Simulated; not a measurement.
# O6Ti2Hg2, a composed functional: a self-consistent calculation at fixed positions

Program: an electronic-structure code (development build), plane waves with its own PAW datasets. The cell is a slab in vacuum. It was generated, and needn't be a real material.

## Input

Lengths are in Å, energies in eV and positions fractional. Keys for the starting density, mixing and convergence are left out.

```yaml
crystal:
  lattice:
    - [5.318531, 0.0, 0.0]
    - [2.455778, 4.70687, 0.0]
    - [0.0, 0.0, 20.1566013]
  atoms:
    - { symbol: O, position: [0.365106, 0.554711, 0.57182873] }
    - { symbol: O, position: [0.994398, 0.391141, 0.57542426] }
    - { symbol: O, position: [0.585742, 0.934919, 0.57611586] }
    - { symbol: O, position: [0.623545, 0.21337, 0.46739603] }
    - { symbol: O, position: [0.263642, 0.002918, 0.46895772] }
    - { symbol: O, position: [0.077091, 0.628011, 0.47162907] }
    - { symbol: Ti, position: [0.965178, 0.96311, 0.42169808] }
    - { symbol: Ti, position: [0.281057, 0.303122, 0.52049446] }
    - { symbol: Hg, position: [0.976374, 0.966528, 0.57830192] }
    - { symbol: Hg, position: [0.587815, 0.63579, 0.46316376] }
kpoints:
  mp_grid: { grid: [4, 4, 1], shift: [0.0, 0.5, 0.0] }
magnetization:
  spin_polarized: false
scf:
  occupations: { method: gaussian, width: 0.1864 }
  lower_state_search: "off"
hamiltonian:
  pseudopotentials: { kind: paw }
  xc: { exchange: { rpbe: 0.68, slater: 0.32 }, correlation: pbe }
efield:
  axis: 3
  dipole_correction: true
basis:
  ecutwfc: 420
```

## Result

- Free energy: -35726.5679 eV per cell, -3572.6568 eV per atom (its zero depends on the PAW datasets)
- Energy extrapolated to zero smearing: -35726.5055 eV per cell
- Valence electrons: 100
- k-points at the start of the run: 8
- Spin: not polarised

Electrons near each atom are the smooth valence density's integral over a sphere (radii in Å: O 0.95, Ti 1.40, Hg 1.40). The spheres may overlap, only waves up to 11 Å⁻¹ are summed, and the values aren't ionic charges.

| Atom | Electrons |
|---|---|
| O 1 | 5.51 |
| O 2 | 5.56 |
| O 3 | 5.41 |
| O 4 | 5.66 |
| O 5 | 5.77 |
| O 6 | 5.69 |
| Ti 7 | 11.38 |
| Ti 8 | 12.57 |
| Hg 9 | 18.49 |
| Hg 10 | 18.75 |

Long-wave Fourier components of the smooth valence density, as its integral over the cell times exp(-iG·r), in electrons:

| h k l | d, Å | Re | Im |
|---|---|---|---|
| 0 0 1 | 20.157 | -92.3 | 5.53 |
| 0 0 2 | 10.078 | 71.5 | -8.59 |
| 0 0 3 | 6.719 | -43.4 | 7.51 |
| 0 0 4 | 5.039 | 15.1 | -2.07 |
| 1 0 0 | 4.715 | 6.98 | -1.43 |
| 0 1 0 | 4.707 | 9.53 | 7.96 |
| 1 0 1 | 4.591 | -2.14 | 6.88 |
| 1 0 -1 | 4.591 | -7.28 | -2.97 |
| 0 1 1 | 4.584 | -4.53 | -4.26 |
| 0 1 -1 | 4.584 | -9.93 | -9.72 |
| 1 1 0 | 4.544 | 13.8 | 2.62 |
| 1 1 1 | 4.433 | -15.4 | -2.75 |
| 1 1 -1 | 4.433 | -7.60 | -0.96 |
| 1 0 2 | 4.271 | -6.13 | -12.2 |

This state isn't known to be the ground state.
